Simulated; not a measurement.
# Cu4La3Mg2, r2SCAN: a self-consistent calculation at fixed positions

Program: an electronic-structure code (development build), plane waves with its own PAW datasets. The cell is a crystal's, with a point defect. It was generated, and needn't be a real material.

## Input

Lengths are in Å, energies in eV and positions fractional. Keys for the starting density, mixing and convergence are left out.

```yaml
crystal:
  lattice:
    - [8.24262, 0.114303, 0.011825]
    - [0.114303, 8.130758, 0.049937]
    - [0.005917, 0.024985, 4.058231]
  atoms:
    - { symbol: Cu, position: [0.389236, 0.876681, 0.953793] }
    - { symbol: Cu, position: [0.136123, 0.364124, 0.989604] }
    - { symbol: Cu, position: [0.604126, 0.100913, 0.999074] }
    - { symbol: Cu, position: [0.844552, 0.579116, 0.027053] }
    - { symbol: La, position: [0.155786, 0.64523, 0.547708] }
    - { symbol: La, position: [0.825136, 0.324059, 0.463736] }
    - { symbol: La, position: [0.678975, 0.847508, 0.477686] }
    - { symbol: Mg, position: [0.967742, 0.017181, 0.025704] }
    - { symbol: Mg, position: [0.500576, 0.486479, 0.060497] }
kpoints:
  mp_grid: { grid: [3, 3, 5], shift: [0.0, 0.0, 0.5] }
magnetization:
  spin_polarized: false
scf:
  occupations: { method: gaussian, width: 0.0101 }
  lower_state_search: "off"
hamiltonian:
  pseudopotentials: { kind: paw }
  xc: r2scan
basis:
  ecutwfc: 500
```

## Result

- Free energy: -49169.4750 eV per cell, -5463.2750 eV per atom (its zero depends on the PAW datasets)
- Energy extrapolated to zero smearing: -49169.4744 eV per cell
- Valence electrons: 129
- k-points at the start of the run: 23
- Spin: not polarised

Electrons near each atom are the smooth valence density's integral over a sphere (radii in Å: Cu 1.40, La 1.40, Mg 1.40). The spheres may overlap, only waves up to 11 Å⁻¹ are summed, and the values aren't ionic charges.

| Atom | Electrons |
|---|---|
| Cu 1 | 18.24 |
| Cu 2 | 18.24 |
| Cu 3 | 18.36 |
| Cu 4 | 18.42 |
| La 5 | 8.10 |
| La 6 | 8.19 |
| La 7 | 8.16 |
| Mg 8 | 8.80 |
| Mg 9 | 8.74 |

Long-wave Fourier components of the smooth valence density, as its integral over the cell times exp(-iG·r), in electrons:

| h k l | d, Å | Re | Im |
|---|---|---|---|
| 1 0 0 | 8.240 | -1.07 | 11.7 |
| 0 1 0 | 8.128 | -4.84 | 1.72 |
| 1 1 0 | 5.869 | -23.0 | -4.69 |
| 1 -1 0 | 5.707 | -29.1 | 11.0 |
| 2 0 0 | 4.120 | 4.45 | -2.85 |
| 0 2 0 | 4.064 | 20.5 | 7.39 |
| 0 0 1 | 4.058 | 62.2 | -1.63 |
| 2 1 0 | 3.717 | -15.1 | -6.50 |
| 1 2 0 | 3.686 | 27.7 | 6.43 |
| 0 1 1 | 3.648 | -0.91 | -2.39 |
| 1 0 1 | 3.644 | 1.48 | -4.61 |
| 1 0 -1 | 3.637 | -16.8 | -0.42 |
| 2 -1 0 | 3.634 | 39.2 | 2.43 |
| 0 1 -1 | 3.613 | 5.25 | -13.8 |

This state isn't known to be the ground state.
